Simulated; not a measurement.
# O4Ga2Rb2, r2SCAN: a self-consistent calculation at fixed positions

Program: an electronic-structure code (development build), plane waves with its own PAW datasets. The cell is a known structure type with other elements put in, then strained and with its atoms displaced. It was generated, and needn't be a real material.

## Input

Lengths are in Å, energies in eV and positions fractional. Keys for the starting density, mixing and convergence are left out.

```yaml
crystal:
  lattice:
    - [0.002954, 3.885923, 3.939766]
    - [3.880169, -0.009871, 3.952592]
    - [3.870648, 3.889228, -0.00035]
  atoms:
    - { symbol: O, position: [0.130234, 0.126626, 0.124744] }
    - { symbol: O, position: [0.620679, 0.134718, 0.121945] }
    - { symbol: O, position: [0.131636, 0.121137, 0.627781] }
    - { symbol: O, position: [0.132046, 0.627549, 0.118719] }
    - { symbol: Ga, position: [0.007085, 0.986466, 0.014987] }
    - { symbol: Ga, position: [0.251895, 0.238391, 0.263709] }
    - { symbol: Rb, position: [0.49948, 0.499716, 0.496298] }
    - { symbol: Rb, position: [0.753203, 0.756423, 0.742384] }
kpoints:
  mp_grid: { grid: [4, 4, 4], shift: [0.5, 0.5, 0.5] }
magnetization:
  spin_polarized: false
scf:
  occupations: { method: fermi_dirac, width: 0.0636 }
  lower_state_search: "off"
hamiltonian:
  pseudopotentials: { kind: paw }
  xc: r2scan
basis:
  ecutwfc: 500
```

## Result

- Free energy: -16413.5989 eV per cell, -2051.6999 eV per atom (its zero depends on the PAW datasets)
- Energy extrapolated to zero smearing: -16413.5989 eV per cell
- Valence electrons: 68
- k-points at the start of the run: 32
- Spin: not polarised

Electrons near each atom are the smooth valence density's integral over a sphere (radii in Å: O 0.95, Ga 1.40, Rb 1.40). The spheres may overlap, only waves up to 11 Å⁻¹ are summed, and the values aren't ionic charges.

| Atom | Electrons |
|---|---|
| O 1 | 5.99 |
| O 2 | 5.95 |
| O 3 | 5.97 |
| O 4 | 5.98 |
| Ga 5 | 15.16 |
| Ga 6 | 15.34 |
| Rb 7 | 7.47 |
| Rb 8 | 7.48 |

Long-wave Fourier components of the smooth valence density, as the integral over the cell of the density times exp(-iG·r), in electrons:

| h k l | d, Å | Re | Im |
|---|---|---|---|
| 0 1 0 | 4.520 | 13.2 | -11.6 |
| 0 0 1 | 4.505 | 11.4 | -13.1 |
| 1 1 1 | 4.505 | 12.6 | 11.5 |
| 1 0 0 | 4.501 | 11.8 | -13.4 |
| 1 1 0 | 3.946 | 0.20 | 0.15 |
| 1 0 1 | 3.893 | -0.17 | -0.41 |
| 0 1 1 | 3.874 | -0.43 | 0.14 |
| 0 1 -1 | 2.776 | 24.4 | 2.18 |
| 1 2 1 | 2.769 | 24.5 | 0.62 |
| 2 1 1 | 2.767 | 24.5 | -1.51 |
| 1 0 -1 | 2.760 | 24.5 | 0.32 |
| 1 -1 0 | 2.748 | 24.3 | -2.42 |
| 1 1 2 | 2.744 | 24.2 | -1.41 |
| 1 2 0 | 2.377 | -1.89 | 0.61 |

This state isn't known to be the ground state.
